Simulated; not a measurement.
# Li4Sn2Zn2, PBE: a self-consistent calculation at fixed positions

Program: an electronic-structure code (development build), plane waves with its own PAW datasets. The cell is strained, with displaced atoms. It was generated, and needn't be a real material.

## Input

Lengths are in Å, energies in eV and positions fractional. Keys for the starting density, mixing and convergence are left out.

```yaml
crystal:
  lattice:
    - [-3.373782, 0.000958, 3.36203]
    - [3.373983, -0.005224, 3.362231]
    - [-0.006181, 6.746086, -0.004266]
  atoms:
    - { symbol: Li, position: [0.978215, 0.467176, 0.218917] }
    - { symbol: Li, position: [0.466774, 0.011526, 0.740695] }
    - { symbol: Li, position: [0.949709, 0.506222, 0.770767] }
    - { symbol: Li, position: [0.51876, 0.06075, 0.278024] }
    - { symbol: Sn, position: [0.007485, 0.047944, 0.013409] }
    - { symbol: Sn, position: [0.441478, 0.48795, 0.516902] }
    - { symbol: Zn, position: [0.011483, 0.010064, 0.539821] }
    - { symbol: Zn, position: [0.47999, 0.400348, 0.025505] }
kpoints:
  mp_grid: { grid: [4, 4, 3], shift: [0.5, 0.5, 0.0] }
magnetization:
  spin_polarized: false
scf:
  occupations: { method: fermi_dirac }
  lower_state_search: "off"
hamiltonian:
  pseudopotentials: { kind: paw }
  xc: pbe
basis:
  ecutwfc: 420
```

## Result

- Free energy: -19506.5630 eV per cell, -2438.3204 eV per atom (its zero depends on the PAW datasets)
- Energy extrapolated to zero smearing: -19506.5062 eV per cell
- Valence electrons: 64
- k-points at the start of the run: 24
- Spin: not polarised

Electrons near each atom are the smooth valence density's integral over a sphere (radii in Å: Li 1.40, Sn 1.40, Zn 1.40). The spheres may overlap, only waves up to 11 Å⁻¹ are summed, and the values aren't ionic charges.

| Atom | Electrons |
|---|---|
| Li 1 | 2.79 |
| Li 2 | 2.78 |
| Li 3 | 2.68 |
| Li 4 | 2.80 |
| Sn 5 | 12.27 |
| Sn 6 | 12.22 |
| Zn 7 | 10.99 |
| Zn 8 | 11.10 |

Long-wave Fourier components of the smooth valence density, as its integral over the cell times exp(-iG·r), in electrons:

| h k l | d, Å | Re | Im |
|---|---|---|---|
| 0 0 1 | 6.746 | 0.46 | 1.30 |
| 0 1 0 | 4.763 | 1.32 | -12.2 |
| 1 0 0 | 4.763 | 0.72 | -5.65 |
| 0 1 -1 | 3.895 | 3.31 | -8.92 |
| 1 0 1 | 3.892 | 2.34 | 4.70 |
| 1 0 -1 | 3.890 | 1.05 | 0.70 |
| 0 1 1 | 3.887 | -0.87 | -5.17 |
| 1 -1 0 | 3.374 | 26.4 | -1.20 |
| 0 0 2 | 3.373 | 26.4 | -10.4 |
| 1 1 0 | 3.362 | 24.4 | 5.15 |
| 1 -1 1 | 3.020 | -0.83 | -3.02 |
| 1 -1 -1 | 3.015 | -1.04 | -5.28 |
| 1 1 -1 | 3.011 | -3.51 | -0.71 |
| 1 1 1 | 3.008 | -0.25 | 1.14 |

This state isn't known to be the ground state.
